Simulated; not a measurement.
# Se4F12, PBE: a self-consistent calculation at fixed positions

Program: an electronic-structure code (development build), plane waves with its own PAW datasets. The cell is a known structure type with other elements put in, at an estimated volume. It was generated, and needn't be a real material.

## Input

Lengths are in Å, energies in eV and positions fractional. Keys for the starting density, mixing and convergence are left out.

```yaml
crystal:
  lattice:
    - [8.921048, 0.0, 0.0]
    - [0.0, 6.159771, 0.0]
    - [0.0, 0.0, 4.571784]
  atoms:
    - { symbol: Se, position: [0.1582, 0.25, 0.379] }
    - { symbol: Se, position: [0.3418, 0.75, 0.879] }
    - { symbol: Se, position: [0.6582, 0.25, 0.121] }
    - { symbol: Se, position: [0.8418, 0.75, 0.621] }
    - { symbol: F, position: [0.0422, 0.25, 0.101] }
    - { symbol: F, position: [0.4578, 0.75, 0.601] }
    - { symbol: F, position: [0.5422, 0.25, 0.399] }
    - { symbol: F, position: [0.9578, 0.75, 0.899] }
    - { symbol: F, position: [0.1517, 0.5315, 0.3634] }
    - { symbol: F, position: [0.3483, 0.4685, 0.8634] }
    - { symbol: F, position: [0.6517, 0.9685, 0.1366] }
    - { symbol: F, position: [0.8483, 0.0315, 0.6366] }
    - { symbol: F, position: [0.8483, 0.4685, 0.6366] }
    - { symbol: F, position: [0.6517, 0.5315, 0.1366] }
    - { symbol: F, position: [0.3483, 0.0315, 0.8634] }
    - { symbol: F, position: [0.1517, 0.9685, 0.3634] }
kpoints:
  mp_grid: { grid: [2, 3, 4], shift: [0.5, 0.0, 0.5] }
magnetization:
  spin_polarized: false
scf:
  occupations: { method: fermi_dirac, width: 0.0216 }
  lower_state_search: "off"
hamiltonian:
  pseudopotentials: { kind: paw }
  xc: pbe
basis:
  ecutwfc: 420
```

## Result

- Free energy: -31562.7093 eV per cell, -1972.6693 eV per atom (its zero depends on the PAW datasets)
- Energy extrapolated to zero smearing: -31562.6959 eV per cell
- Valence electrons: 148
- k-points at the start of the run: 4
- Spin: not polarised

Electrons near each atom are the smooth valence density's integral over a sphere (radii in Å: Se 1.40, F 0.96). The spheres may overlap, only waves up to 11 Å⁻¹ are summed, and the values aren't ionic charges.

| Atom | Electrons |
|---|---|
| Se 1 | 16.79 |
| Se 2 | 16.79 |
| Se 3 | 16.79 |
| Se 4 | 16.79 |
| F 5 | 6.80 |
| F 6 | 6.80 |
| F 7 | 6.80 |
| F 8 | 6.80 |
| F 9 | 6.76 |
| F 10 | 6.76 |
| F 11 | 6.76 |
| F 12 | 6.76 |
| F 13 | 6.76 |
| F 14 | 6.76 |
| F 15 | 6.76 |
| F 16 | 6.76 |

Long-wave Fourier components of the smooth valence density, as its integral over the cell times exp(-iG·r), in electrons:

| h k l | d, Å | Re | Im |
|---|---|---|---|
| 2 0 0 | 4.460 | -15.8 | 0.00 |
| 1 0 1 | 4.069 | -19.3 | 0.00 |
| 1 0 -1 | 4.069 | -19.3 | 0.00 |
| 0 1 1 | 3.671 | -39.3 | 0.00 |
| 0 1 -1 | 3.671 | 39.3 | 0.00 |
| 2 1 0 | 3.613 | -45.8 | 0.00 |
| 2 -1 0 | 3.613 | 45.8 | 0.00 |
| 1 1 1 | 3.395 | 18.2 | 0.00 |
| 1 1 -1 | 3.395 | 18.2 | 0.00 |
| 1 -1 1 | 3.395 | -18.2 | 0.00 |
| 1 -1 -1 | 3.395 | -18.2 | 0.00 |
| 2 0 1 | 3.193 | -66.1 | 0.00 |
| 2 0 -1 | 3.193 | 66.1 | 0.00 |
| 0 2 0 | 3.080 | -24.5 | 0.00 |

This state isn't known to be the ground state.
